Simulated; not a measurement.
# RbVF4, PBEsol +U: a self-consistent calculation at fixed positions

Program: an electronic-structure code (development build), plane waves with its own PAW datasets. The cell is a known structure type with other elements put in, at an estimated volume. It was generated, and needn't be a real material.

## Input

Lengths are in Å, energies in eV and positions fractional. Keys for the starting density, mixing and convergence are left out.

```yaml
crystal:
  lattice:
    - [3.625758, 0.0, 0.0]
    - [0.0, 3.625758, 0.0]
    - [0.0, 0.0, 6.249492]
  atoms:
    - { symbol: Rb, position: [0.5, 0.5, 0.5] }
    - { symbol: V, position: [0.0, 0.0, 0.0] }
    - { symbol: F, position: [0.5, 0.0, 0.0] }
    - { symbol: F, position: [0.0, 0.5, 0.0] }
    - { symbol: F, position: [0.0, 0.0, 0.277] }
    - { symbol: F, position: [0.0, 0.0, 0.723] }
kpoints:
  mp_grid: { grid: [5, 5, 3], shift: [0.5, 0.5, 0.5] }
magnetization:
  spin_polarized: true
scf:
  occupations: { method: gaussian, width: 0.1213 }
hamiltonian:
  pseudopotentials: { kind: paw }
  xc: pbesol
  hubbard:
    projectors: all-electron-ortho-atomic
    sites: [{ species: V, l: d, u_eff: 3.09 }, { species: F, l: p, u_eff: 0.0 }]
    v: [{ species: [V, F], l: [d, p], v: 1.38, r_cut: 2.077 }]
basis:
  ecutwfc: 420
```

## Result

- Free energy: -9307.9992 eV per cell, -1551.3332 eV per atom (its zero depends on the PAW datasets)
- Energy extrapolated to zero smearing: -9307.9992 eV per cell
- Valence electrons: 50
- k-points at the start of the run: 38 (the crystal's symmetry wasn't imposed)
- Spin: collinear
- Total spin moment of the cell: about 2.0 μB

Electrons near each atom are the smooth valence density's integral over a sphere (radii in Å: Rb 1.40, V 1.40, F 0.96). The spheres may overlap, only waves up to 11 Å⁻¹ are summed, and the values aren't ionic charges. The spin moments are the program's own, from other spheres that don't overlap.

| Atom | Electrons | Spin moment, μB |
|---|---|---|
| Rb 1 | 7.45 | 0.00 |
| V 2 | 15.10 | 1.32 |
| F 3 | 6.86 | 0.04 |
| F 4 | 6.86 | 0.04 |
| F 5 | 6.80 | 0.01 |
| F 6 | 6.80 | 0.01 |

Long-wave Fourier components of the smooth valence density, as its integral over the cell times exp(-iG·r), in electrons:

| h k l | d, Å | Re | Im |
|---|---|---|---|
| 0 0 1 | 6.250 | 15.2 | 0.00 |
| 0 1 0 | 3.626 | 16.1 | 0.00 |
| 1 0 0 | 3.626 | 16.1 | 0.00 |
| 0 1 1 | 3.136 | 11.0 | 0.00 |
| 0 1 -1 | 3.136 | 11.0 | 0.00 |
| 1 0 1 | 3.136 | 11.0 | 0.00 |
| 1 0 -1 | 3.136 | 11.0 | 0.00 |
| 0 0 2 | 3.125 | 13.5 | 0.00 |
| 1 1 0 | 2.564 | 10.6 | 0.00 |
| 1 -1 0 | 2.564 | 10.8 | 0.00 |
| 1 1 1 | 2.372 | -7.02 | 0.00 |
| 1 1 -1 | 2.372 | -7.02 | 0.00 |
| 1 -1 1 | 2.372 | -6.88 | 0.00 |
| 1 -1 -1 | 2.372 | -6.88 | 0.00 |

This state isn't known to be the ground state.
